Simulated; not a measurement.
# Mn4Sn8, a composed functional: a self-consistent calculation at fixed positions

Program: an electronic-structure code (development build), plane waves with its own PAW datasets. The cell is a slab in vacuum. It was generated, and needn't be a real material.

## Input

Lengths are in Å, energies in eV and positions fractional. Keys for the starting density, mixing and convergence are left out.

```yaml
crystal:
  lattice:
    - [5.490532, 0.0, 0.0]
    - [2.732344, -4.797634, 0.0]
    - [0.0, 0.0, 18.877605]
  atoms:
    - { symbol: Mn, position: [0.051168, 0.033804, 0.091039] }
    - { symbol: Mn, position: [0.980521, 0.57195, 0.324071] }
    - { symbol: Mn, position: [0.97511, 0.607734, 0.088658] }
    - { symbol: Mn, position: [0.92308, 0.124629, 0.336013] }
    - { symbol: Sn, position: [0.406764, 0.64017, 0.037943] }
    - { symbol: Sn, position: [0.479313, 0.100442, 0.289363] }
    - { symbol: Sn, position: [0.169031, 0.751423, 0.206124] }
    - { symbol: Sn, position: [0.155871, 0.247336, 0.456884] }
    - { symbol: Sn, position: [0.556169, 0.086576, 0.119253] }
    - { symbol: Sn, position: [0.480766, 0.579371, 0.380118] }
    - { symbol: Sn, position: [0.823024, 0.398128, 0.206546] }
    - { symbol: Sn, position: [0.815933, 0.919991, 0.471353] }
kpoints:
  mp_grid: { grid: [4, 4, 1], shift: [0.5, 0.0, 0.0] }
magnetization:
  spin_polarized: false
scf:
  occupations: { method: fermi_dirac }
  lower_state_search: "off"
hamiltonian:
  pseudopotentials: { kind: paw }
  xc: { exchange: r2scan, correlation: pbesol }
basis:
  ecutwfc: 500
```

## Result

- Free energy: -64002.6242 eV per cell, -5333.5520 eV per atom (its zero depends on the PAW datasets)
- Energy extrapolated to zero smearing: -64002.3734 eV per cell
- Valence electrons: 172
- k-points at the start of the run: 8
- Spin: not polarised

Electrons near each atom are the smooth valence density's integral over a sphere (radii in Å: Mn 1.40, Sn 1.40). The spheres may overlap, only waves up to 11 Å⁻¹ are summed, and the values aren't ionic charges.

| Atom | Electrons |
|---|---|
| Mn 1 | 14.63 |
| Mn 2 | 14.36 |
| Mn 3 | 14.37 |
| Mn 4 | 14.43 |
| Sn 5 | 12.31 |
| Sn 6 | 12.22 |
| Sn 7 | 12.28 |
| Sn 8 | 12.11 |
| Sn 9 | 12.26 |
| Sn 10 | 12.16 |
| Sn 11 | 12.27 |
| Sn 12 | 12.06 |

Long-wave Fourier components of the smooth valence density, as its integral over the cell times exp(-iG·r), in electrons:

| h k l | d, Å | Re | Im |
|---|---|---|---|
| 0 0 1 | 18.878 | 1.49 | -110 |
| 0 0 2 | 9.439 | -0.05 | -3.87 |
| 0 0 3 | 6.293 | 4.80 | -41.7 |
| 0 1 0 | 4.798 | 2.87 | 2.17 |
| 1 0 0 | 4.771 | 28.6 | 1.68 |
| 1 1 0 | 4.760 | 5.85 | 5.98 |
| 0 0 4 | 4.719 | -13.1 | -24.6 |
| 0 1 1 | 4.650 | -6.56 | 15.8 |
| 0 1 -1 | 4.650 | -2.08 | 14.1 |
| 1 0 1 | 4.626 | 0.10 | -27.6 |
| 1 0 -1 | 4.626 | -7.55 | 11.1 |
| 1 1 1 | 4.615 | 14.3 | -5.06 |
| 1 1 -1 | 4.615 | 9.02 | 2.47 |
| 0 1 2 | 4.277 | 16.1 | 0.98 |

This state isn't known to be the ground state.
